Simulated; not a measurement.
# Au2Sr2Sb2, PBE: a self-consistent calculation at fixed positions

Program: an electronic-structure code (development build), plane waves with its own PAW datasets. The cell matches entry 1510286 of the Crystallography Open Database, at 1.037 times its volume per atom.

## Input

Lengths are in Å, energies in eV and positions fractional. Keys for the starting density, mixing and convergence are left out.

```yaml
crystal:
  lattice:
    - [2.364652, 4.095696, 0.0]
    - [-2.364652, 4.095696, 0.0]
    - [0.0, 0.0, 8.802659]
  atoms:
    - { symbol: Au, position: [0.0, 0.0, 0.0] }
    - { symbol: Au, position: [0.0, 0.0, 0.5] }
    - { symbol: Sr, position: [0.3333, 0.3334, 0.25] }
    - { symbol: Sr, position: [0.6666, 0.6667, 0.75] }
    - { symbol: Sb, position: [0.3333, 0.3334, 0.75] }
    - { symbol: Sb, position: [0.6666, 0.6667, 0.25] }
kpoints:
  mp_grid: { grid: [5, 5, 2], shift: [0.0, 0.0, 0.5] }
magnetization:
  spin_polarized: false
scf:
  occupations: { method: fermi_dirac }
  lower_state_search: "off"
hamiltonian:
  pseudopotentials: { kind: paw }
  xc: pbe
basis:
  ecutwfc: 420
```

## Result

- Free energy: -46354.3717 eV per cell, -7725.7286 eV per atom (its zero depends on the PAW datasets)
- Energy extrapolated to zero smearing: -46354.3177 eV per cell
- Valence electrons: 88
- k-points at the start of the run: 9
- Spin: not polarised

Electrons near each atom are the smooth valence density's integral over a sphere (radii in Å: Au 1.40, Sr 1.40, Sb 1.40). The spheres may overlap, only waves up to 11 Å⁻¹ are summed, and the values aren't ionic charges.

| Atom | Electrons |
|---|---|
| Au 1 | 17.66 |
| Au 2 | 17.66 |
| Sr 3 | 8.31 |
| Sr 4 | 8.31 |
| Sb 5 | 13.25 |
| Sb 6 | 13.25 |

Long-wave Fourier components of the smooth valence density, as its integral over the cell times exp(-iG·r), in electrons:

| h k l | d, Å | Re | Im |
|---|---|---|---|
| 0 0 2 | 4.401 | -6.22 | 0.00 |
| 0 1 0 | 4.096 | 11.9 | 0.01 |
| 1 0 0 | 4.096 | 11.9 | -0.01 |
| 1 1 0 | 4.096 | 11.9 | 0.00 |
| 0 1 1 | 3.713 | 8.06 | 0.00 |
| 0 1 -1 | 3.713 | -8.06 | 0.00 |
| 1 0 1 | 3.713 | 8.06 | 0.00 |
| 1 0 -1 | 3.713 | -8.06 | 0.00 |
| 1 1 1 | 3.713 | -8.07 | 0.00 |
| 1 1 -1 | 3.713 | 8.07 | 0.00 |
| 0 1 2 | 2.998 | 37.0 | 0.00 |
| 0 1 -2 | 2.998 | 37.0 | 0.00 |
| 1 0 2 | 2.998 | 37.0 | 0.00 |
| 1 0 -2 | 2.998 | 37.0 | 0.00 |

This state isn't known to be the ground state.
